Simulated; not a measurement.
# RuNOH, PBE: a self-consistent calculation at fixed positions

Program: an electronic-structure code (development build), plane waves with its own PAW datasets. The system is an isolated atom, molecule or cluster in a periodic box.

## Input

Lengths are in Å, energies in eV and positions fractional. Keys for the starting density, mixing and convergence are left out.

```yaml
crystal:
  lattice:
    - [12.225354, 0.0, 0.0]
    - [0.0, 12.225354, 0.0]
    - [0.0, 0.0, 12.225354]
  atoms:
    - { symbol: Ru, position: [0.5, 0.5, 0.5], spin: 2 }
    - { symbol: "N", position: [0.5, 0.5, 0.653008798] }
    - { symbol: O, position: [0.5, 0.5, 0.326988421] }
    - { symbol: H, position: [0.5, 0.571981556, 0.29345156] }
kpoints:
  mp_grid: { grid: [1, 1, 1], shift: [0.0, 0.0, 0.0] }
magnetization:
  spin_polarized: true
scf:
  occupations: { method: fermi_dirac }
hamiltonian:
  pseudopotentials: { kind: paw }
  xc: pbe
basis:
  ecutwfc: 420
```

## Result

- Free energy: -6839.0608 eV per cell, -1709.7652 eV per atom (its zero depends on the PAW datasets)
- Energy extrapolated to zero smearing: -6839.0513 eV per cell
- Valence electrons: 28
- k-points at the start of the run: 1
- Spin: collinear
- Total spin moment of the cell: about 0.0 μB

Electrons near each atom are the smooth valence density's integral over a sphere (radii in Å: Ru 1.40, N 1.02, O 0.95, H 0.66). The spheres may overlap, only waves up to 11 Å⁻¹ are summed, and the values aren't ionic charges. The spin moments are the program's own, from other spheres that don't overlap.

| Atom | Electrons | Spin moment, μB |
|---|---|---|
| Ru 1 | 14.89 | 0.02 |
| N 2 | 4.45 | -0.01 |
| O 3 | 5.73 | 0.00 |
| H 4 | 1.04 | 0.00 |

Long-wave Fourier components of the smooth valence density, as its integral over the cell times exp(-iG·r), in electrons:

| h k l | d, Å | Re | Im |
|---|---|---|---|
| 0 0 1 | 12.225 | -21.0 | -2.11 |
| 0 1 0 | 12.225 | -27.1 | 0.32 |
| 1 0 0 | 12.225 | -27.1 | 0.00 |
| 0 1 1 | 8.645 | 20.7 | 1.92 |
| 0 1 -1 | 8.645 | 20.1 | -2.15 |
| 1 0 1 | 8.645 | 20.4 | 2.08 |
| 1 0 -1 | 8.645 | 20.4 | -2.08 |
| 1 1 0 | 8.645 | 26.3 | -0.31 |
| 1 -1 0 | 8.645 | 26.3 | 0.31 |
| 1 1 1 | 7.058 | -20.0 | -1.89 |
| 1 1 -1 | 7.058 | -19.5 | 2.11 |
| 1 -1 1 | 7.058 | -19.5 | -2.11 |
| 1 -1 -1 | 7.058 | -20.0 | 1.89 |
| 0 0 2 | 6.113 | 8.07 | 0.79 |

This state isn't known to be the ground state.
